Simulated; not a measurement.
# CsAuF6, PBE: a self-consistent calculation at fixed positions

Program: an electronic-structure code (development build), plane waves with its own PAW datasets. The cell is a known structure type with other elements put in, then strained and with its atoms displaced. It was generated, and needn't be a real material.

## Input

Lengths are in Å, energies in eV and positions fractional. Keys for the starting density, mixing and convergence are left out.

```yaml
crystal:
  lattice:
    - [3.735466, 2.247437, 2.393443]
    - [-3.871121, 2.326261, 2.532006]
    - [0.000437, -4.726471, 2.598303]
  atoms:
    - { symbol: Cs, position: [0.50797, 0.499978, 0.518322] }
    - { symbol: Au, position: [0.025123, 0.946172, 7.8e-05] }
    - { symbol: F, position: [0.293869, 0.246291, 0.985982] }
    - { symbol: F, position: [0.96145, 0.256068, 0.292663] }
    - { symbol: F, position: [0.258336, 0.920319, 0.251407] }
    - { symbol: F, position: [0.002364, 0.696477, 0.687039] }
    - { symbol: F, position: [0.733679, 0.769275, 0.038367] }
    - { symbol: F, position: [0.760699, 0.013497, 0.729374] }
kpoints:
  mp_grid: { grid: [4, 4, 4], shift: [0.5, 0.5, 0.5] }
magnetization:
  spin_polarized: false
scf:
  occupations: { method: fermi_dirac }
  lower_state_search: "off"
hamiltonian:
  pseudopotentials: { kind: paw }
  xc: pbe
basis:
  ecutwfc: 420
```

## Result

- Free energy: -23661.4987 eV per cell, -2957.6873 eV per atom (its zero depends on the PAW datasets)
- Energy extrapolated to zero smearing: -23661.4966 eV per cell
- Valence electrons: 70
- k-points at the start of the run: 32
- Spin: not polarised

Electrons near each atom are the smooth valence density's integral over a sphere (radii in Å: Cs 1.40, Au 1.40, F 0.96). The spheres may overlap, only waves up to 11 Å⁻¹ are summed, and the values aren't ionic charges.

| Atom | Electrons |
|---|---|
| Cs 1 | 6.75 |
| Au 2 | 19.77 |
| F 3 | 6.69 |
| F 4 | 6.58 |
| F 5 | 6.95 |
| F 6 | 6.68 |
| F 7 | 6.93 |
| F 8 | 6.72 |

Long-wave Fourier components of the smooth valence density, as its integral over the cell times exp(-iG·r), in electrons:

| h k l | d, Å | Re | Im |
|---|---|---|---|
| 0 0 1 | 5.231 | 17.1 | -0.57 |
| 0 1 0 | 5.052 | 19.2 | 7.02 |
| 1 0 0 | 4.848 | 19.5 | -0.42 |
| 0 1 -1 | 4.019 | 24.3 | 5.36 |
| 1 0 -1 | 3.943 | 20.5 | -3.52 |
| 1 -1 0 | 3.801 | 20.8 | -5.90 |
| 0 1 1 | 3.342 | 10.6 | 1.87 |
| 1 0 1 | 3.264 | 1.60 | -2.86 |
| 1 1 0 | 3.258 | 6.93 | 3.89 |
| 1 1 -1 | 3.128 | 18.3 | 5.54 |
| 1 -1 -1 | 3.089 | 18.4 | -8.03 |
| 1 -1 1 | 3.061 | 18.7 | -3.84 |
| 0 0 2 | 2.616 | 3.69 | -4.14 |
| 0 2 0 | 2.526 | -1.54 | 7.57 |

This state isn't known to be the ground state.
